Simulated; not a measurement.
# Zn2Te2, HSE06: a self-consistent calculation at fixed positions

Program: an electronic-structure code (development build), plane waves with its own PAW datasets. The cell is strained, with displaced atoms. It was generated, and needn't be a real material.

## Input

Lengths are in Å, energies in eV and positions fractional. Keys for the starting density, mixing and convergence are left out.

```yaml
crystal:
  lattice:
    - [-3.008448, -0.003963, 3.035179]
    - [3.026788, -0.006364, 3.053519]
    - [-0.002401, 6.042746, -0.010327]
  atoms:
    - { symbol: Zn, position: [0.983352, 0.030704, 0.997588] }
    - { symbol: Zn, position: [0.504357, 0.470702, 0.521662] }
    - { symbol: Te, position: [0.012174, 0.029194, 0.552369] }
    - { symbol: Te, position: [0.480242, 0.570246, 0.018549] }
kpoints:
  mp_grid: { grid: [3, 3, 2], shift: [0, 0, 0] }
magnetization:
  spin_polarized: false
scf:
  occupations: { method: fermi_dirac }
hamiltonian:
  pseudopotentials: { kind: paw }
  xc: hse06
basis:
  ecutwfc: 420
```

## Result

The hybrid ran on the mesh above. Its free energy and density were then corrected to a 4×4×3 mesh, by adding the change that a PBE run showed between the two meshes.

- Free energy: -20607.1640 eV per cell, -5151.7910 eV per atom (its zero depends on the PAW datasets)
- Valence electrons: 56
- k-points at the start of the run: 10
- Spin: not polarised

Electrons near each atom are the smooth valence density's integral over a sphere (radii in Å: Zn 1.40, Te 1.40). The spheres may overlap, only waves up to 11 Å⁻¹ are summed, and the values aren't ionic charges.

| Atom | Electrons |
|---|---|
| Zn 1 | 10.85 |
| Zn 2 | 10.79 |
| Te 3 | 14.11 |
| Te 4 | 14.09 |

Long-wave Fourier components of the smooth valence density, as the integral over the cell of the density times exp(-iG·r), in electrons:

| h k l | d, Å | Re | Im |
|---|---|---|---|
| 0 0 1 | 6.043 | 0.75 | 4.48 |
| 0 1 0 | 4.299 | 0.93 | -0.72 |
| 1 0 0 | 4.273 | 0.01 | -1.13 |
| 0 1 -1 | 3.508 | -3.25 | 2.88 |
| 0 1 1 | 3.498 | -0.34 | 9.81 |
| 1 0 -1 | 3.492 | -2.67 | -3.45 |
| 1 0 1 | 3.486 | -2.53 | 3.76 |
| 1 1 0 | 3.044 | 34.9 | -4.76 |
| 0 0 2 | 3.021 | 33.1 | -9.90 |
| 1 -1 0 | 3.018 | 33.6 | 6.69 |
| 1 1 -1 | 2.723 | 0.14 | -5.49 |
| 1 1 1 | 2.715 | 0.66 | 0.47 |
| 1 -1 1 | 2.700 | -0.55 | 10.8 |
| 1 -1 -1 | 2.699 | -1.35 | 4.49 |

This state isn't known to be the ground state.
